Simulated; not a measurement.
# Rb2, PBEsol: a self-consistent calculation at fixed positions

Program: an electronic-structure code (development build), plane waves with its own PAW datasets. The cell is a known structure type with other elements put in, at an estimated volume. It was generated, and needn't be a real material.

## Input

Lengths are in Å, energies in eV and positions fractional. Keys for the starting density, mixing and convergence are left out.

```yaml
crystal:
  lattice:
    - [2.48325, 4.301115, 0.0]
    - [-2.48325, 4.301115, 0.0]
    - [-2.48325, 1.433701, 4.317014]
  atoms:
    - { symbol: Rb, position: [0.23391, 0.53218, 0.70173] }
    - { symbol: Rb, position: [0.76609, 0.46782, 0.29827] }
kpoints:
  mp_grid: { grid: [5, 5, 4], shift: [0.0, 0.5, 0.5] }
magnetization:
  spin_polarized: false
scf:
  occupations: { method: fermi_dirac }
  lower_state_search: "off"
hamiltonian:
  pseudopotentials: { kind: paw }
  xc: pbesol
basis:
  ecutwfc: 420
```

## Result

- Free energy: -6432.7769 eV per cell, -3216.3885 eV per atom (its zero depends on the PAW datasets)
- Energy extrapolated to zero smearing: -6432.7263 eV per cell
- Valence electrons: 18
- k-points at the start of the run: 30
- Spin: not polarised

Electrons near each atom are the smooth valence density's integral over a sphere (radii in Å: Rb 1.40). The spheres may overlap, only waves up to 11 Å⁻¹ are summed, and the values aren't ionic charges.

| Atom | Electrons |
|---|---|
| Rb 1 | 7.49 |
| Rb 2 | 7.49 |

Long-wave Fourier components of the smooth valence density, as its integral over the cell times exp(-iG·r), in electrons:

| h k l | d, Å | Re | Im |
|---|---|---|---|
| 0 0 1 | 4.317 | -3.47 | 0.00 |
| 1 1 0 | 4.082 | 1.13 | 0.00 |
| 0 1 1 | 4.082 | 1.13 | 0.00 |
| 1 0 0 | 4.082 | 1.13 | 0.00 |
| 1 0 -1 | 3.583 | -9.71 | 0.00 |
| 1 1 1 | 3.583 | -9.71 | 0.00 |
| 0 1 0 | 3.583 | -9.72 | 0.00 |
| 1 1 -1 | 2.587 | 6.15 | 0.00 |
| 0 1 2 | 2.587 | 6.15 | 0.00 |
| 1 0 1 | 2.587 | 6.15 | 0.00 |
| 1 2 1 | 2.483 | 6.23 | 0.00 |
| 1 -1 -1 | 2.483 | 6.23 | 0.00 |
| 2 1 0 | 2.483 | 6.23 | 0.00 |
| 1 0 -2 | 2.219 | 2.40 | 0.00 |

This state isn't known to be the ground state.
